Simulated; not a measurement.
# AsH2, PBE: a self-consistent calculation at fixed positions

Program: an electronic-structure code (development build), plane waves with its own PAW datasets. The cell is a known structure type with other elements put in, at an estimated volume. It was generated, and needn't be a real material.

## Input

Lengths are in Å, energies in eV and positions fractional. Keys for the starting density, mixing and convergence are left out.

```yaml
crystal:
  lattice:
    - [0.0, 2.488178, 2.488178]
    - [2.488178, 0.0, 2.488178]
    - [2.488178, 2.488178, 0.0]
  atoms:
    - { symbol: As, position: [0.0, 0.0, 0.0] }
    - { symbol: H, position: [0.25, 0.25, 0.25] }
    - { symbol: H, position: [0.75, 0.75, 0.75] }
kpoints:
  mp_grid: { grid: [6, 6, 6], shift: [0.0, 0.0, 0.0] }
magnetization:
  spin_polarized: false
scf:
  occupations: { method: fermi_dirac }
  lower_state_search: "off"
hamiltonian:
  pseudopotentials: { kind: paw }
  xc: pbe
basis:
  ecutwfc: 420
```

## Result

- Free energy: -4885.4686 eV per cell, -1628.4895 eV per atom (its zero depends on the PAW datasets)
- Energy extrapolated to zero smearing: -4885.4564 eV per cell
- Valence electrons: 17
- k-points at the start of the run: 16
- Spin: not polarised

Electrons near each atom are the smooth valence density's integral over a sphere (radii in Å: As 1.40, H 0.66). The spheres may overlap, only waves up to 11 Å⁻¹ are summed, and the values aren't ionic charges.

| Atom | Electrons |
|---|---|
| As 1 | 13.71 |
| H 2 | 0.56 |
| H 3 | 0.56 |

Long-wave Fourier components of the smooth valence density, as its integral over the cell times exp(-iG·r), in electrons:

| h k l | d, Å | Re | Im |
|---|---|---|---|
| 0 1 0 | 2.873 | 9.67 | 0.00 |
| 1 0 0 | 2.873 | 9.67 | 0.00 |
| 1 1 1 | 2.873 | 9.67 | 0.00 |
| 0 0 1 | 2.873 | 9.67 | 0.00 |
| 0 1 1 | 2.488 | 7.60 | 0.00 |
| 1 0 1 | 2.488 | 7.60 | 0.00 |
| 1 1 0 | 2.488 | 7.60 | 0.00 |
| 0 1 -1 | 1.759 | 6.85 | 0.00 |
| 1 0 -1 | 1.759 | 6.85 | 0.00 |
| 1 1 2 | 1.759 | 6.85 | 0.00 |
| 1 2 1 | 1.759 | 6.85 | 0.00 |
| 1 -1 0 | 1.759 | 6.85 | 0.00 |
| 2 1 1 | 1.759 | 6.85 | 0.00 |
| 0 1 2 | 1.500 | 5.11 | 0.00 |

This state isn't known to be the ground state.
